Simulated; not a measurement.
# HoH2, a composed functional: a self-consistent calculation at fixed positions

Program: an electronic-structure code (development build), plane waves with its own PAW datasets. The system is an isolated atom, molecule or cluster in a periodic box.

## Input

Lengths are in Å, energies in eV and positions fractional. Keys for the starting density, mixing and convergence are left out.

```yaml
crystal:
  lattice:
    - [14.826081, 0.0, 0.0]
    - [0.0, 13.119949, 0.0]
    - [0.0, 0.0, 12.927741]
  atoms:
    - { symbol: Ho, position: [0.499042004, 0.503131908, 0.50307176], spin: 4 }
    - { symbol: H, position: [0.613747802, 0.563519165, 0.442970386] }
    - { symbol: H, position: [0.386252198, 0.436480835, 0.557029614] }
kpoints:
  mp_grid: { grid: [1, 1, 1], shift: [0.0, 0.0, 0.0] }
magnetization:
  spin_polarized: true
scf:
  occupations: { method: fermi_dirac }
hamiltonian:
  pseudopotentials: { kind: paw }
  xc: { exchange: slater, correlation: vwn5 }
basis:
  ecutwfc: 420
```

## Result

- Free energy: -11127.6861 eV per cell, -3709.2287 eV per atom (its zero depends on the PAW datasets)
- Energy extrapolated to zero smearing: -11127.5078 eV per cell
- Valence electrons: 23
- k-points at the start of the run: 1
- Spin: collinear
- Total spin moment of the cell: about 3.7 μB

Electrons near each atom are the smooth valence density's integral over a sphere (radii in Å: Ho 1.40, H 0.66). The spheres may overlap, only waves up to 11 Å⁻¹ are summed, and the values aren't ionic charges. The spin moments are the program's own, from other spheres that don't overlap.

| Atom | Electrons | Spin moment, μB |
|---|---|---|
| Ho 1 | 18.87 | 3.17 |
| H 2 | 0.62 | 0.03 |
| H 3 | 0.62 | 0.03 |

Long-wave Fourier components of the smooth valence density, as its integral over the cell times exp(-iG·r), in electrons:

| h k l | d, Å | Re | Im |
|---|---|---|---|
| 1 0 0 | 14.826 | -21.8 | -0.12 |
| 0 1 0 | 13.120 | -22.2 | 0.38 |
| 0 0 1 | 12.928 | -22.2 | 0.38 |
| 1 1 0 | 9.825 | 20.3 | -0.26 |
| 1 -1 0 | 9.825 | 21.8 | 0.49 |
| 1 0 1 | 9.744 | 21.8 | -0.25 |
| 1 0 -1 | 9.744 | 20.4 | 0.48 |
| 0 1 1 | 9.209 | 21.8 | -0.74 |
| 0 1 -1 | 9.209 | 21.0 | -0.01 |
| 1 1 1 | 7.822 | -20.6 | 0.61 |
| 1 1 -1 | 7.822 | -18.9 | -0.10 |
| 1 -1 1 | 7.822 | -21.4 | -0.12 |
| 1 -1 -1 | 7.822 | -20.8 | -0.84 |
| 2 0 0 | 7.413 | 18.9 | 0.22 |

This state isn't known to be the ground state.
